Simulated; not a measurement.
# Ti2S4Li2, PBEsol: a self-consistent calculation at fixed positions

Program: an electronic-structure code (development build), plane waves with its own PAW datasets. The cell is a known structure type with other elements put in, at an estimated volume. It was generated, and needn't be a real material.

## Input

Lengths are in Å, energies in eV and positions fractional. Keys for the starting density, mixing and convergence are left out.

```yaml
crystal:
  lattice:
    - [3.3917034, 0.0, 5.67181505]
    - [-1.6958517, 2.93730332, 0.0]
    - [3.3917034, 0.0, -5.67181505]
  atoms:
    - { symbol: Ti, position: [0.0, 0.0, 0.0] }
    - { symbol: Ti, position: [0.5, 0.0, 0.5] }
    - { symbol: S, position: [0.29165, 0.6667, 0.04165] }
    - { symbol: S, position: [0.79165, 0.6667, 0.54165] }
    - { symbol: S, position: [0.20835, 0.3333, 0.45835] }
    - { symbol: S, position: [0.70835, 0.3333, 0.95835] }
    - { symbol: Li, position: [0.25, 0.0, 0.75] }
    - { symbol: Li, position: [0.75, 0.0, 0.25] }
kpoints:
  mp_grid: { grid: [4, 6, 4], shift: [0.5, 0.5, 0.5] }
magnetization:
  spin_polarized: false
scf:
  occupations: { method: fermi_dirac }
hamiltonian:
  pseudopotentials: { kind: paw }
  xc: pbesol
basis:
  ecutwfc: 420
```

## Result

- Free energy: -8905.2249 eV per cell, -1113.1531 eV per atom (its zero depends on the PAW datasets)
- Energy extrapolated to zero smearing: -8905.1648 eV per cell
- Valence electrons: 54
- k-points at the start of the run: 48
- Spin: not polarised

Electrons near each atom are the smooth valence density's integral over a sphere (radii in Å: Ti 1.40, S 1.32, Li 1.40). The spheres may overlap, only waves up to 11 Å⁻¹ are summed, and the values aren't ionic charges.

| Atom | Electrons |
|---|---|
| Ti 1 | 11.24 |
| Ti 2 | 11.24 |
| S 3 | 5.53 |
| S 4 | 5.53 |
| S 5 | 5.53 |
| S 6 | 5.53 |
| Li 7 | 3.29 |
| Li 8 | 3.29 |

Long-wave Fourier components of the smooth valence density, as its integral over the cell times exp(-iG·r), in electrons:

| h k l | d, Å | Re | Im |
|---|---|---|---|
| 1 0 -1 | 5.672 | 15.3 | 0.00 |
| 0 1 0 | 2.937 | 13.0 | 0.00 |
| 1 0 1 | 2.937 | 13.0 | 0.00 |
| 1 -1 1 | 2.937 | 13.0 | 0.00 |
| 2 0 -2 | 2.836 | 7.82 | 0.00 |
| 1 1 -1 | 2.608 | 16.3 | 0.00 |
| 1 -1 -1 | 2.608 | 2.50 | 0.00 |
| 0 0 2 | 2.608 | 16.3 | 0.00 |
| 0 1 -2 | 2.608 | 2.50 | 0.00 |
| 2 0 0 | 2.608 | 2.50 | 0.00 |
| 2 -1 0 | 2.608 | 16.3 | 0.00 |
| 2 1 -2 | 2.040 | 14.6 | 0.00 |
| 2 -1 -2 | 2.040 | 14.5 | 0.00 |
| 1 0 -3 | 2.040 | 14.6 | 0.00 |

This state isn't known to be the ground state.
